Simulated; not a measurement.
# RbP3Zn4, a composed functional: a self-consistent calculation at fixed positions

Program: an electronic-structure code (development build), plane waves with its own PAW datasets. The cell is a known structure type with other elements put in, at an estimated volume, with no exact symmetry. It was generated, and needn't be a real material.

## Input

Lengths are in Å, energies in eV and positions fractional. Keys for the starting density, mixing and convergence are left out.

```yaml
crystal:
  lattice:
    - [4.04916195, -0.06016567, 0.01692958]
    - [-0.06016567, 4.03699421, -0.03367245]
    - [0.04281772, -0.08516514, 10.59090375]
  atoms:
    - { symbol: Rb, position: [0.997855, 0.011064, 0.501842] }
    - { symbol: P, position: [0.495303, 0.493883, 0.280565] }
    - { symbol: P, position: [0.492775, 0.520538, 0.722932] }
    - { symbol: P, position: [0.995298, 0.006251, 0.003375] }
    - { symbol: Zn, position: [0.002815, 0.480943, 0.154636] }
    - { symbol: Zn, position: [0.504948, 0.993342, 0.152987] }
    - { symbol: Zn, position: [0.980807, 0.483212, 0.842165] }
    - { symbol: Zn, position: [0.500106, 0.997397, 0.846825] }
kpoints:
  mp_grid: { grid: [5, 5, 2], shift: [0.5, 0.5, 0.5] }
magnetization:
  spin_polarized: false
scf:
  occupations: { method: fermi_dirac }
  lower_state_search: "off"
hamiltonian:
  pseudopotentials: { kind: paw }
  xc: { exchange: r2scan, correlation: pbe }
basis:
  ecutwfc: 500
```

## Result

- Free energy: -18859.0061 eV per cell, -2357.3758 eV per atom (its zero depends on the PAW datasets)
- Energy extrapolated to zero smearing: -18859.0060 eV per cell
- Valence electrons: 72
- k-points at the start of the run: 25
- Spin: not polarised

Electrons near each atom are the smooth valence density's integral over a sphere (radii in Å: Rb 1.40, P 1.39, Zn 1.40). The spheres may overlap, only waves up to 11 Å⁻¹ are summed, and the values aren't ionic charges.

| Atom | Electrons |
|---|---|
| Rb 1 | 7.47 |
| P 2 | 4.58 |
| P 3 | 4.61 |
| P 4 | 4.69 |
| Zn 5 | 11.29 |
| Zn 6 | 11.28 |
| Zn 7 | 11.28 |
| Zn 8 | 11.29 |

Long-wave Fourier components of the smooth valence density, as its integral over the cell times exp(-iG·r), in electrons:

| h k l | d, Å | Re | Im |
|---|---|---|---|
| 0 0 1 | 10.590 | 20.8 | 0.14 |
| 0 0 2 | 5.295 | -11.9 | -0.32 |
| 1 0 0 | 4.048 | 2.43 | 1.24 |
| 0 1 0 | 4.035 | 2.62 | -1.85 |
| 0 1 -1 | 3.791 | -0.86 | -0.56 |
| 1 0 1 | 3.791 | -2.75 | 0.78 |
| 1 0 -1 | 3.771 | -1.13 | 0.71 |
| 0 1 1 | 3.751 | -1.59 | -0.74 |
| 0 0 3 | 3.530 | -35.4 | -0.64 |
| 0 1 -2 | 3.235 | 11.1 | 0.15 |
| 1 0 2 | 3.228 | 9.15 | -0.66 |
| 1 0 -2 | 3.204 | 10.7 | 0.27 |
| 0 1 2 | 3.185 | 11.1 | -0.16 |
| 1 -1 0 | 2.901 | -23.9 | 2.51 |

This state isn't known to be the ground state.
